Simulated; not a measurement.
# Se8Sm4Cu4, PBE: a self-consistent calculation at fixed positions

Program: an electronic-structure code (development build), plane waves with its own PAW datasets. The cell is a known structure type with other elements put in, then strained and with its atoms displaced. It was generated, and needn't be a real material.

## Input

Lengths are in Å, energies in eV and positions fractional. Keys for the starting density, mixing and convergence are left out.

```yaml
crystal:
  lattice:
    - [6.7866, 0.014078, -0.004896]
    - [0.015463, 7.485115, -0.010906]
    - [-1.037909, -0.012434, 7.119868]
  atoms:
    - { symbol: Se, position: [0.571461, 0.271983, 0.008735] }
    - { symbol: Se, position: [0.418508, 0.770468, 0.498536] }
    - { symbol: Se, position: [0.421371, 0.727011, 0.00752] }
    - { symbol: Se, position: [0.574687, 0.223996, 0.498609] }
    - { symbol: Sm, position: [0.308902, 0.043494, 0.203541] }
    - { symbol: Sm, position: [0.693498, 0.550384, 0.312784] }
    - { symbol: Sm, position: [0.68727, 0.945698, 0.797215] }
    - { symbol: Sm, position: [0.307583, 0.442998, 0.689901] }
    - { symbol: Se, position: [0.091566, 0.385156, 0.270209] }
    - { symbol: Se, position: [0.905195, 0.896609, 0.209737] }
    - { symbol: Se, position: [0.915773, 0.623271, 0.70902] }
    - { symbol: Se, position: [0.091098, 0.108822, 0.790456] }
    - { symbol: Cu, position: [0.075055, 0.65864, 0.060328] }
    - { symbol: Cu, position: [0.891259, 0.164924, 0.443101] }
    - { symbol: Cu, position: [0.903944, 0.355599, 0.933675] }
    - { symbol: Cu, position: [0.081906, 0.844645, 0.567109] }
kpoints:
  mp_grid: { grid: [3, 3, 3], shift: [0.5, 0.0, 0.5] }
magnetization:
  spin_polarized: false
scf:
  occupations: { method: fermi_dirac }
  lower_state_search: "off"
hamiltonian:
  pseudopotentials: { kind: paw }
  xc: pbe
basis:
  ecutwfc: 420
```

## Result

- Free energy: -103232.3638 eV per cell, -6452.0227 eV per atom (its zero depends on the PAW datasets)
- Energy extrapolated to zero smearing: -103230.7326 eV per cell
- Valence electrons: 268
- k-points at the start of the run: 14
- Spin: not polarised

Electrons near each atom are the smooth valence density's integral over a sphere (radii in Å: Se 1.40, Sm 1.40, Cu 1.40). The spheres may overlap, only waves up to 11 Å⁻¹ are summed, and the values aren't ionic charges.

| Atom | Electrons |
|---|---|
| Se 1 | 15.11 |
| Se 2 | 15.15 |
| Se 3 | 15.12 |
| Se 4 | 15.21 |
| Sm 5 | 13.67 |
| Sm 6 | 13.65 |
| Sm 7 | 13.64 |
| Sm 8 | 13.63 |
| Se 9 | 15.09 |
| Se 10 | 15.08 |
| Se 11 | 15.16 |
| Se 12 | 15.08 |
| Cu 13 | 18.50 |
| Cu 14 | 18.50 |
| Cu 15 | 18.45 |
| Cu 16 | 18.53 |

Long-wave Fourier components of the smooth valence density, as its integral over the cell times exp(-iG·r), in electrons:

| h k l | d, Å | Re | Im |
|---|---|---|---|
| 0 1 0 | 7.485 | 0.38 | 0.96 |
| 0 0 1 | 7.119 | -0.73 | -0.42 |
| 1 0 0 | 6.715 | 37.5 | 2.98 |
| 1 0 -1 | 5.282 | 2.23 | -4.63 |
| 0 1 -1 | 5.166 | -16.4 | 0.25 |
| 0 1 1 | 5.151 | -19.8 | 1.26 |
| 1 1 0 | 5.008 | 20.4 | 2.98 |
| 1 -1 0 | 4.989 | -23.6 | -3.39 |
| 1 0 1 | 4.566 | 3.05 | 1.05 |
| 1 1 -1 | 4.326 | -10.7 | -1.02 |
| 1 -1 -1 | 4.305 | -9.55 | -3.33 |
| 1 1 1 | 3.899 | -30.6 | -2.28 |
| 1 -1 1 | 3.897 | -23.8 | 0.41 |
| 0 2 0 | 3.743 | -30.6 | 2.32 |

This state isn't known to be the ground state.
